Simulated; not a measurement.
# Br4S4, PBE: a self-consistent calculation at fixed positions

Program: an electronic-structure code (development build), plane waves with its own PAW datasets. The cell is a slab in vacuum. It was generated, and needn't be a real material.

## Input

Lengths are in Å, energies in eV and positions fractional. Keys for the starting density, mixing and convergence are left out.

```yaml
crystal:
  lattice:
    - [4.17374, 0.0, 0.0]
    - [1.090848, -4.117042, 0.0]
    - [0.0, 0.0, 21.239185]
  atoms:
    - { symbol: Br, position: [0.919095, 0.978752, 0.211102] }
    - { symbol: Br, position: [0.020054, 0.083461, 0.40988] }
    - { symbol: Br, position: [0.424528, 0.452971, 0.100277] }
    - { symbol: Br, position: [0.495944, 0.600524, 0.5197] }
    - { symbol: S, position: [0.159333, 0.617718, 0.282531] }
    - { symbol: S, position: [0.366095, 0.840411, 0.343711] }
    - { symbol: S, position: [0.692249, 0.089535, 0.029969] }
    - { symbol: S, position: [0.834019, 0.361892, 0.594232] }
kpoints:
  mp_grid: { grid: [5, 5, 1], shift: [0.0, 0.5, 0.0] }
magnetization:
  spin_polarized: false
scf:
  occupations: { method: fermi_dirac }
  lower_state_search: "off"
hamiltonian:
  pseudopotentials: { kind: paw }
  xc: pbe
basis:
  ecutwfc: 420
```

## Result

- Free energy: -14737.9814 eV per cell, -1842.2477 eV per atom (its zero depends on the PAW datasets)
- Energy extrapolated to zero smearing: -14737.8148 eV per cell
- Valence electrons: 52
- k-points at the start of the run: 13
- Spin: not polarised

Electrons near each atom are the smooth valence density's integral over a sphere (radii in Å: Br 1.40, S 1.32). The spheres may overlap, only waves up to 11 Å⁻¹ are summed, and the values aren't ionic charges.

| Atom | Electrons |
|---|---|
| Br 1 | 6.09 |
| Br 2 | 6.21 |
| Br 3 | 5.97 |
| Br 4 | 6.02 |
| S 5 | 5.55 |
| S 6 | 5.68 |
| S 7 | 5.00 |
| S 8 | 5.05 |

Long-wave Fourier components of the smooth valence density, as its integral over the cell times exp(-iG·r), in electrons:

| h k l | d, Å | Re | Im |
|---|---|---|---|
| 0 0 1 | 21.239 | -8.95 | -22.0 |
| 0 0 2 | 10.620 | 5.36 | -4.84 |
| 0 0 3 | 7.080 | 2.77 | 0.56 |
| 0 0 4 | 5.310 | -0.10 | -10.0 |
| 0 0 5 | 4.248 | 2.44 | -0.93 |
| 0 1 0 | 4.117 | 0.46 | 0.49 |
| 0 1 1 | 4.042 | 7.19 | -8.40 |
| 0 1 -1 | 4.042 | -1.95 | 1.61 |
| 1 0 0 | 4.035 | -0.03 | 0.36 |
| 1 0 1 | 3.964 | -9.05 | -0.39 |
| 1 0 -1 | 3.964 | 2.39 | 4.99 |
| 0 1 2 | 3.839 | -7.93 | 1.77 |
| 0 1 -2 | 3.839 | 2.48 | -12.8 |
| 1 0 2 | 3.772 | -0.29 | 8.72 |

This state isn't known to be the ground state.
